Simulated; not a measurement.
# Cl8Pa2, PBE: a self-consistent calculation at fixed positions

Program: an electronic-structure code (development build), plane waves with its own PAW datasets. The cell is strained, with displaced atoms. It was generated, and needn't be a real material.

## Input

Lengths are in Å, energies in eV and positions fractional. Keys for the starting density, mixing and convergence are left out.

```yaml
crystal:
  lattice:
    - [-4.064619, 4.248892, 3.751652]
    - [4.167825, -4.154564, 3.761595]
    - [4.03059, 4.120536, -3.646027]
  atoms:
    - { symbol: Cl, position: [0.358765, 0.774006, 0.59942] }
    - { symbol: Cl, position: [0.780695, 0.694441, 0.37071] }
    - { symbol: Cl, position: [0.761928, 0.843256, 0.936192] }
    - { symbol: Cl, position: [0.776913, 0.352807, 0.092819] }
    - { symbol: Cl, position: [0.630078, 0.210575, 0.49235] }
    - { symbol: Cl, position: [0.271799, 0.71011, 0.022565] }
    - { symbol: Cl, position: [0.271099, 0.236968, 0.052141] }
    - { symbol: Cl, position: [0.183906, 0.280897, 0.523759] }
    - { symbol: Pa, position: [0.129423, 0.879676, 0.269686] }
    - { symbol: Pa, position: [0.826751, 0.095626, 0.714038] }
kpoints:
  mp_grid: { grid: [3, 3, 3], shift: [0.0, 0.0, 0.0] }
magnetization:
  spin_polarized: false
scf:
  occupations: { method: gaussian, width: 0.0479 }
  lower_state_search: "off"
hamiltonian:
  pseudopotentials: { kind: paw }
  xc: pbe
basis:
  ecutwfc: 420
```

## Result

- Free energy: -35947.0886 eV per cell, -3594.7089 eV per atom (its zero depends on the PAW datasets)
- Energy extrapolated to zero smearing: -35947.0652 eV per cell
- Valence electrons: 82
- k-points at the start of the run: 14
- Spin: not polarised

Electrons near each atom are the smooth valence density's integral over a sphere (radii in Å: Cl 1.28, Pa 1.40). The spheres may overlap, only waves up to 11 Å⁻¹ are summed, and the values aren't ionic charges.

| Atom | Electrons |
|---|---|
| Cl 1 | 6.23 |
| Cl 2 | 6.29 |
| Cl 3 | 6.30 |
| Cl 4 | 6.22 |
| Cl 5 | 6.43 |
| Cl 6 | 6.30 |
| Cl 7 | 6.19 |
| Cl 8 | 6.24 |
| Pa 9 | 9.71 |
| Pa 10 | 9.75 |

Long-wave Fourier components of the smooth valence density, as its integral over the cell times exp(-iG·r), in electrons:

| h k l | d, Å | Re | Im |
|---|---|---|---|
| 1 -1 0 | 5.881 | -1.17 | 1.57 |
| 0 0 1 | 5.830 | -1.91 | -4.10 |
| 1 0 0 | 5.660 | 6.35 | 1.48 |
| 0 1 0 | 5.615 | 12.3 | 0.96 |
| 0 1 -1 | 5.519 | -10.0 | -1.98 |
| 1 0 -1 | 5.461 | 10.3 | 3.31 |
| 1 -1 1 | 4.184 | -18.8 | -2.70 |
| 1 -1 -1 | 4.098 | 21.2 | 2.02 |
| 1 1 -1 | 3.755 | 4.31 | -0.85 |
| 1 0 1 | 3.376 | -3.56 | -4.03 |
| 2 -1 0 | 3.361 | 4.57 | -1.38 |
| 0 1 1 | 3.344 | 1.94 | 6.52 |
| 1 -2 1 | 3.334 | 2.59 | 4.62 |
| 1 -2 0 | 3.333 | -0.35 | 3.81 |

This state isn't known to be the ground state.
